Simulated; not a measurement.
# SmN, a composed functional: a self-consistent calculation at fixed positions

Program: an electronic-structure code (development build), plane waves with its own PAW datasets. The cell matches entry 1537955 of the Crystallography Open Database, at 1.006 times its volume per atom.

## Input

Lengths are in Å, energies in eV and positions fractional. Keys for the starting density, mixing and convergence are left out.

```yaml
crystal:
  lattice:
    - [0.0, 2.519018, 2.519018]
    - [2.519018, 0.0, 2.519018]
    - [2.519018, 2.519018, 0.0]
  atoms:
    - { symbol: Sm, position: [0.0, 0.0, 0.0] }
    - { symbol: "N", position: [0.5, 0.5, 0.5] }
kpoints:
  mp_grid: { grid: [4, 4, 4], shift: [0, 0, 0] }
magnetization:
  spin_polarized: false
scf:
  occupations: { method: fermi_dirac, width: 0.1113 }
hamiltonian:
  pseudopotentials: { kind: paw }
  xc: { preset: r2scan0, exx: 0.1 }
basis:
  ecutwfc: 500
```

## Result

The hybrid ran on the mesh above. Its free energy and density were then corrected to a 6×6×6 mesh, by adding the change that an r2SCAN run showed between the two meshes.

- Free energy: -8639.1153 eV per cell, -4319.5576 eV per atom (its zero depends on the PAW datasets)
- Valence electrons: 21
- Spin: not polarised

Electrons near each atom are the smooth valence density's integral over a sphere (radii in Å: Sm 1.40, N 1.02). The spheres may overlap, only waves up to 11 Å⁻¹ are summed, and the values aren't ionic charges.

| Atom | Electrons |
|---|---|
| Sm 1 | 13.74 |
| N 2 | 4.82 |

Long-wave Fourier components of the smooth valence density, as its integral over the cell times exp(-iG·r), in electrons:

| h k l | d, Å | Re | Im |
|---|---|---|---|
| 0 0 1 | 2.909 | 4.95 | 0.00 |
| 0 1 0 | 2.909 | 4.96 | 0.00 |
| 1 0 0 | 2.909 | 4.97 | 0.00 |
| 1 1 1 | 2.909 | 4.92 | 0.00 |
| 0 1 1 | 2.519 | 10.2 | 0.00 |
| 1 0 1 | 2.519 | 10.1 | 0.00 |
| 1 1 0 | 2.519 | 10.1 | 0.00 |
| 0 1 -1 | 1.781 | 5.55 | 0.00 |
| 1 0 -1 | 1.781 | 5.56 | 0.00 |
| 1 1 2 | 1.781 | 5.58 | 0.00 |
| 1 -1 0 | 1.781 | 5.55 | 0.00 |
| 1 2 1 | 1.781 | 5.55 | 0.00 |
| 2 1 1 | 1.781 | 5.55 | 0.00 |
| 0 1 2 | 1.519 | 1.70 | 0.00 |

A later search on this cell and these settings reached a state 17 meV per atom lower, so the state above isn't the ground state.
